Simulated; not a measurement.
# NiRuO2, a composed functional: a self-consistent calculation at fixed positions

Program: an electronic-structure code (development build), plane waves with its own PAW datasets. The cell is a known structure type with other elements put in, then strained and with its atoms displaced. It was generated, and needn't be a real material.

## Input

Lengths are in Å, energies in eV and positions fractional. Keys for the starting density, mixing and convergence are left out.

```yaml
crystal:
  lattice:
    - [2.821792, -0.024666, -0.038167]
    - [-1.432257, 2.554724, 0.018746]
    - [-0.06528, -1.695736, 6.014246]
  atoms:
    - { symbol: Ni, position: [0.505502, 0.991637, 0.491215], spin: 2.0 }
    - { symbol: Ru, position: [0.047565, 0.00168, 0.022968], spin: 2.0 }
    - { symbol: O, position: [0.036215, 0.127226, 0.332281] }
    - { symbol: O, position: [0.854649, 0.77524, 0.656979] }
kpoints:
  mp_grid: { grid: [7, 7, 3], shift: [0, 0, 0] }
magnetization:
  spin_polarized: true
scf:
  occupations: { method: fermi_dirac }
hamiltonian:
  pseudopotentials: { kind: paw }
  xc:
    exchange: pbe
    correlation: pbe
    exx: [{ coeff: 0.276, omega: 0.827 }, { coeff: 0.098 }]
basis:
  ecutwfc: 420
```

## Result

- Free energy: -12849.7122 eV per cell, -3212.4281 eV per atom (its zero depends on the PAW datasets)
- Energy extrapolated to zero smearing: -12849.7020 eV per cell
- Valence electrons: 46
- k-points at the start of the run: 74
- Spin: collinear
- Total spin moment of the cell: about 0.8 μB

Electrons near each atom are the smooth valence density's integral over a sphere (radii in Å: Ni 1.38, Ru 1.40, O 0.95). The spheres may overlap, only waves up to 11 Å⁻¹ are summed, and the values aren't ionic charges. The spin moments are the program's own, from other spheres that don't overlap.

| Atom | Electrons | Spin moment, μB |
|---|---|---|
| Ni 1 | 18.86 | -1.24 |
| Ru 2 | 15.06 | 1.33 |
| O 3 | 5.88 | 0.11 |
| O 4 | 5.73 | 0.04 |

Long-wave Fourier components of the smooth valence density, as its integral over the cell times exp(-iG·r), in electrons:

| h k l | d, Å | Re | Im |
|---|---|---|---|
| 0 0 1 | 6.012 | -8.61 | -3.05 |
| 0 0 2 | 3.006 | 18.6 | -1.61 |
| 0 1 -1 | 2.517 | -0.53 | 2.21 |
| 1 -1 0 | 2.469 | 1.87 | -0.87 |
| 0 1 0 | 2.446 | 22.9 | 1.57 |
| 1 0 0 | 2.419 | 1.13 | 0.35 |
| 1 -1 1 | 2.381 | 18.4 | -3.46 |
| 1 0 -1 | 2.377 | 19.2 | -2.11 |
| 0 1 -2 | 2.215 | 11.1 | -0.41 |
| 1 -1 -1 | 2.198 | 11.7 | -2.54 |
| 1 0 1 | 2.131 | 11.2 | -4.69 |
| 0 1 1 | 2.077 | -10.6 | -4.23 |
| 1 0 -2 | 2.049 | -9.73 | 0.06 |
| 1 -1 2 | 2.024 | -10.8 | -4.02 |

This state isn't known to be the ground state.
